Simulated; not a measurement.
# In2Co3S2, BLYP +U with spin-orbit coupling: a self-consistent calculation at fixed positions

Program: an electronic-structure code (development build), plane waves with its own PAW datasets. The cell is strained, with displaced atoms. It was generated, and needn't be a real material.

## Input

Lengths are in Å, energies in eV and positions fractional. Keys for the starting density, mixing and convergence are left out.

```yaml
crystal:
  lattice:
    - [0.003577, -2.967688, 4.288637]
    - [2.525755, -1.622117, -4.317618]
    - [2.941144, 1.659488, 4.348139]
  atoms:
    - { symbol: In, position: [0.994511, 0.999173, 0.999919] }
    - { symbol: Co, position: [0.999025, 0.499248, 0.506336], spin: 3, spin_axis: [0.53422, 0.30142, 0.78978] }
    - { symbol: Co, position: [0.501393, 0.99689, 0.506843], spin: 3, spin_axis: [0.53422, 0.30142, 0.78978] }
    - { symbol: Co, position: [0.99656, 0.00385, 0.49604], spin: 3, spin_axis: [0.53422, 0.30142, 0.78978] }
    - { symbol: S, position: [0.715221, 0.260524, 0.831491] }
    - { symbol: S, position: [0.273433, 0.713202, 0.159961] }
    - { symbol: In, position: [0.494871, 0.49378, 0.502696] }
kpoints:
  mp_grid: { grid: [4, 4, 4], shift: [0.5, 0.5, 0.5] }
magnetization:
  noncollinear: true
  spin_orbit: true
scf:
  occupations: { method: fermi_dirac }
hamiltonian:
  pseudopotentials: { kind: paw_fr }
  xc: blyp
  hubbard:
    projectors: all-electron-ortho-atomic
    sites: [{ species: Co, l: d, u_eff: 2.49 }]
basis:
  ecutwfc: 420
```

## Result

- Free energy: -28444.6690 eV per cell, -4063.5241 eV per atom (its zero depends on the PAW datasets)
- Energy extrapolated to zero smearing: -28444.6321 eV per cell
- Valence electrons: 89
- k-points at the start of the run: 64
- Spin: spinor wavefunctions
- Total spin moment of the cell: about (2.3, 1.4, 0.9) μB

Electrons near each atom are the smooth valence density's integral over a sphere (radii in Å: In 1.40, Co 1.39, S 1.32). The spheres may overlap, only waves up to 11 Å⁻¹ are summed, and the values aren't ionic charges. The spin moments are the program's own, under a smooth weight round each atom that overlaps its neighbours', so an atom can show some of a neighbour's spin and they needn't add up to the total.

| Atom | Electrons | Spin moment (x, y, z), μB |
|---|---|---|
| In 1 | 11.46 | -0.02, -0.01, -0.01 |
| Co 2 | 17.16 | 0.84, 0.50, 0.35 |
| Co 3 | 17.26 | 0.82, 0.47, 0.34 |
| Co 4 | 17.29 | 0.79, 0.47, 0.31 |
| S 5 | 5.79 | 0.00, 0.00, 0.00 |
| S 6 | 5.60 | -0.01, -0.01, 0.00 |
| In 7 | 11.67 | -0.03, -0.02, -0.01 |

Eigenvalues of the Hubbard occupation matrices (spin and orbital together):

- Co 2 3d: 0.30 0.54 0.73 0.75 0.89 0.92 0.94 0.95 0.96 0.97
- Co 3 3d: 0.29 0.55 0.73 0.76 0.89 0.93 0.94 0.95 0.96 0.96
- Co 4 3d: 0.30 0.56 0.72 0.76 0.89 0.93 0.94 0.95 0.95 0.96

Long-wave Fourier components of the smooth valence density, as its integral over the cell times exp(-iG·r), in electrons:

| h k l | d, Å | Re | Im |
|---|---|---|---|
| 0 0 1 | 4.575 | -40.1 | 1.14 |
| 1 -1 1 | 4.316 | 12.9 | -2.09 |
| 0 1 0 | 4.311 | 13.4 | -0.56 |
| 1 0 0 | 4.293 | 13.1 | 0.49 |
| 0 1 -1 | 3.813 | -2.62 | 0.63 |
| 1 0 1 | 3.772 | -2.72 | -0.87 |
| 1 -1 0 | 3.768 | -2.79 | 1.54 |
| 1 -1 2 | 2.747 | 5.20 | 3.44 |
| 1 0 -1 | 2.734 | 5.14 | 0.49 |
| 0 1 1 | 2.728 | 5.18 | 0.45 |
| 1 -2 1 | 2.629 | 5.55 | -2.37 |
| 1 1 0 | 2.620 | 5.48 | 0.94 |
| 2 -1 1 | 2.608 | 5.51 | 0.02 |
| 0 1 -2 | 2.361 | 8.30 | -1.04 |

This state isn't known to be the ground state.
